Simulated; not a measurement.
# Ir6As6Ca3, PBE: a self-consistent calculation at fixed positions

Program: an electronic-structure code (development build), plane waves with its own PAW datasets. The cell is a known structure type with other elements put in, then strained and with its atoms displaced. It was generated, and needn't be a real material.

## Input

Lengths are in Å, energies in eV and positions fractional. Keys for the starting density, mixing and convergence are left out.

```yaml
crystal:
  lattice:
    - [6.738929, -0.004496, -0.000529]
    - [-3.373358, 5.829305, 0.003173]
    - [-0.000563, 0.003572, 7.159111]
  atoms:
    - { symbol: Ir, position: [0.139296, 0.996165, 0.16667] }
    - { symbol: Ir, position: [0.977489, 0.137233, 0.837953] }
    - { symbol: Ir, position: [0.879605, 0.883331, 0.499343] }
    - { symbol: Ir, position: [0.540689, 0.010824, 0.673134] }
    - { symbol: Ir, position: [0.016323, 0.509602, 0.360992] }
    - { symbol: Ir, position: [0.479277, 0.462072, 0.007804] }
    - { symbol: As, position: [0.221424, 0.896301, 0.455475] }
    - { symbol: As, position: [0.111435, 0.331213, 0.126883] }
    - { symbol: As, position: [0.636151, 0.773886, 0.786759] }
    - { symbol: As, position: [0.922056, 0.229789, 0.537068] }
    - { symbol: As, position: [0.316236, 0.126115, 0.881034] }
    - { symbol: As, position: [0.752868, 0.674386, 0.200982] }
    - { symbol: Ca, position: [0.63478, 0.007892, 0.181638] }
    - { symbol: Ca, position: [0.9812, 0.60951, 0.81665] }
    - { symbol: Ca, position: [0.410686, 0.395808, 0.493291] }
kpoints:
  mp_grid: { grid: [3, 3, 3], shift: [0.5, 0.0, 0.5] }
magnetization:
  spin_polarized: false
scf:
  occupations: { method: fermi_dirac, width: 0.0631 }
  lower_state_search: "off"
hamiltonian:
  pseudopotentials: { kind: paw }
  xc: pbe
basis:
  ecutwfc: 420
```

## Result

- Free energy: -106203.1666 eV per cell, -7080.2111 eV per atom (its zero depends on the PAW datasets)
- Energy extrapolated to zero smearing: -106203.1578 eV per cell
- Valence electrons: 222
- k-points at the start of the run: 14
- Spin: not polarised

Electrons near each atom are the smooth valence density's integral over a sphere (radii in Å: Ir 1.40, As 1.40, Ca 1.40). The spheres may overlap, only waves up to 11 Å⁻¹ are summed, and the values aren't ionic charges.

| Atom | Electrons |
|---|---|
| Ir 1 | 16.39 |
| Ir 2 | 16.41 |
| Ir 3 | 16.46 |
| Ir 4 | 16.34 |
| Ir 5 | 16.47 |
| Ir 6 | 16.64 |
| As 7 | 14.89 |
| As 8 | 14.86 |
| As 9 | 14.92 |
| As 10 | 15.46 |
| As 11 | 15.05 |
| As 12 | 14.79 |
| Ca 13 | 8.51 |
| Ca 14 | 8.43 |
| Ca 15 | 8.48 |

Long-wave Fourier components of the smooth valence density, as its integral over the cell times exp(-iG·r), in electrons:

| h k l | d, Å | Re | Im |
|---|---|---|---|
| 0 0 1 | 7.159 | -2.42 | -0.40 |
| 1 -1 0 | 5.837 | 30.7 | 7.28 |
| 1 0 0 | 5.830 | 26.5 | -0.25 |
| 0 1 0 | 5.827 | 27.1 | -5.96 |
| 1 -1 -1 | 4.525 | 45.2 | 2.00 |
| 1 -1 1 | 4.523 | 15.9 | -6.24 |
| 1 0 1 | 4.522 | -29.0 | -33.0 |
| 0 1 1 | 4.521 | -5.60 | 7.59 |
| 1 0 -1 | 4.520 | -8.12 | 11.1 |
| 0 1 -1 | 4.517 | -19.8 | -35.9 |
| 0 0 2 | 3.580 | 2.36 | 1.05 |
| 2 -1 0 | 3.369 | -37.6 | 16.7 |
| 1 -2 0 | 3.368 | -27.1 | -12.5 |
| 1 1 0 | 3.364 | -26.0 | -15.8 |

This state isn't known to be the ground state.
